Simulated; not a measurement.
# Mg2I2Ge2, PBE: a self-consistent calculation at fixed positions

Program: an electronic-structure code (development build), plane waves with its own PAW datasets. The cell is a known structure type with other elements put in, at an estimated volume. It was generated, and needn't be a real material.

## Input

Lengths are in Å, energies in eV and positions fractional. Keys for the starting density, mixing and convergence are left out.

```yaml
crystal:
  lattice:
    - [4.638597, 0.0, 0.0]
    - [0.0, 4.638597, 0.0]
    - [0.0, 0.0, 7.66662]
  atoms:
    - { symbol: Mg, position: [0.0, 0.5, 0.165] }
    - { symbol: Mg, position: [0.5, 0.0, 0.835] }
    - { symbol: I, position: [0.0, 0.0, 0.0] }
    - { symbol: I, position: [0.5, 0.5, 0.0] }
    - { symbol: Ge, position: [0.0, 0.5, 0.742] }
    - { symbol: Ge, position: [0.5, 0.0, 0.258] }
kpoints:
  mp_grid: { grid: [4, 4, 3], shift: [0.0, 0.0, 0.0] }
magnetization:
  spin_polarized: false
scf:
  occupations: { method: fermi_dirac }
  lower_state_search: "off"
hamiltonian:
  pseudopotentials: { kind: paw }
  xc: pbe
total_charge: 1
basis:
  ecutwfc: 420
```

## Result

- Free energy: -27465.3761 eV per cell, -4577.5627 eV per atom (its zero depends on the PAW datasets)
- Energy extrapolated to zero smearing: -27465.3340 eV per cell
- Valence electrons: 81
- k-points at the start of the run: 12
- Spin: not polarised

Electrons near each atom are the smooth valence density's integral over a sphere (radii in Å: Mg 1.40, I 1.40, Ge 1.40). The spheres may overlap, only waves up to 11 Å⁻¹ are summed, and the values aren't ionic charges.

| Atom | Electrons |
|---|---|
| Mg 1 | 9.11 |
| Mg 2 | 9.11 |
| I 3 | 15.33 |
| I 4 | 15.33 |
| Ge 5 | 12.45 |
| Ge 6 | 12.45 |

Long-wave Fourier components of the smooth valence density, as its integral over the cell times exp(-iG·r), in electrons:

| h k l | d, Å | Re | Im |
|---|---|---|---|
| 0 0 1 | 7.667 | 39.0 | 0.00 |
| 0 1 1 | 3.969 | 0.00 | -8.36 |
| 0 1 -1 | 3.969 | 0.00 | 8.36 |
| 1 0 1 | 3.969 | 0.00 | 8.36 |
| 1 0 -1 | 3.969 | 0.00 | -8.36 |
| 0 0 2 | 3.833 | -4.68 | 0.00 |
| 1 1 0 | 3.280 | -12.9 | 0.00 |
| 1 -1 0 | 3.280 | -12.9 | 0.00 |
| 1 1 1 | 3.016 | 13.8 | 0.00 |
| 1 1 -1 | 3.016 | 13.8 | 0.00 |
| 1 -1 1 | 3.016 | 13.8 | 0.00 |
| 1 -1 -1 | 3.016 | 13.8 | 0.00 |
| 0 1 2 | 2.955 | 0.00 | 14.3 |
| 0 1 -2 | 2.955 | 0.00 | -14.3 |

This state isn't known to be the ground state.
